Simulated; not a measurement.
# Ba2CoO6W, a composed functional: a self-consistent calculation at fixed positions

Program: an electronic-structure code (development build), plane waves with its own PAW datasets. The cell matches entry 4031514 of the Crystallography Open Database, at 1.021 times its volume per atom.

## Input

Lengths are in Å, energies in eV and positions fractional. Keys for the starting density, mixing and convergence are left out.

```yaml
crystal:
  lattice:
    - [0.0, 4.082161, 4.082161]
    - [4.082161, 0.0, 4.082161]
    - [4.082161, 4.082161, 0.0]
  atoms:
    - { symbol: Ba, position: [0.25, 0.25, 0.25] }
    - { symbol: Ba, position: [0.75, 0.75, 0.75] }
    - { symbol: Co, position: [0.0, 0.0, 0.0] }
    - { symbol: O, position: [0.7375, 0.2625, 0.2625] }
    - { symbol: O, position: [0.2625, 0.7375, 0.2625] }
    - { symbol: O, position: [0.2625, 0.7375, 0.7375] }
    - { symbol: O, position: [0.7375, 0.2625, 0.7375] }
    - { symbol: O, position: [0.2625, 0.2625, 0.7375] }
    - { symbol: O, position: [0.7375, 0.7375, 0.2625] }
    - { symbol: W, position: [0.5, 0.5, 0.5] }
kpoints:
  mp_grid: { grid: [4, 4, 4], shift: [0.0, 0.0, 0.0] }
magnetization:
  spin_polarized: false
scf:
  occupations: { method: gaussian, width: 0.1008 }
  lower_state_search: "off"
hamiltonian:
  pseudopotentials: { kind: paw }
  xc: { exchange: { b88: 0.46, rpw86: 0.54 }, correlation: pbe }
basis:
  ecutwfc: 420
```

## Result

- Free energy: -31000.8475 eV per cell, -3100.0847 eV per atom (its zero depends on the PAW datasets)
- Energy extrapolated to zero smearing: -31000.8345 eV per cell
- Valence electrons: 87
- k-points at the start of the run: 8
- Spin: not polarised

Electrons near each atom are the smooth valence density's integral over a sphere (radii in Å: Ba 1.40, Co 1.39, O 0.95, W 1.40). The spheres may overlap, only waves up to 11 Å⁻¹ are summed, and the values aren't ionic charges.

| Atom | Electrons |
|---|---|
| Ba 1 | 7.39 |
| Ba 2 | 7.39 |
| Co 3 | 16.43 |
| O 4 | 5.71 |
| O 5 | 5.71 |
| O 6 | 5.71 |
| O 7 | 5.71 |
| O 8 | 5.71 |
| O 9 | 5.71 |
| W 10 | 13.35 |

Long-wave Fourier components of the smooth valence density, as its integral over the cell times exp(-iG·r), in electrons:

| h k l | d, Å | Re | Im |
|---|---|---|---|
| 0 0 1 | 4.714 | 1.96 | 0.00 |
| 0 1 0 | 4.714 | 1.96 | 0.00 |
| 1 0 0 | 4.714 | 1.96 | 0.00 |
| 1 1 1 | 4.714 | 1.96 | 0.00 |
| 0 1 1 | 4.082 | 23.3 | 0.00 |
| 1 0 1 | 4.082 | 23.3 | 0.00 |
| 1 1 0 | 4.082 | 23.3 | 0.00 |
| 0 1 -1 | 2.886 | 16.8 | 0.00 |
| 1 0 -1 | 2.886 | 16.8 | 0.00 |
| 1 1 2 | 2.886 | 16.8 | 0.00 |
| 1 2 1 | 2.886 | 16.8 | 0.00 |
| 1 -1 0 | 2.886 | 16.8 | 0.00 |
| 2 1 1 | 2.886 | 16.8 | 0.00 |
| 0 1 2 | 2.462 | 6.26 | 0.00 |

This state isn't known to be the ground state.
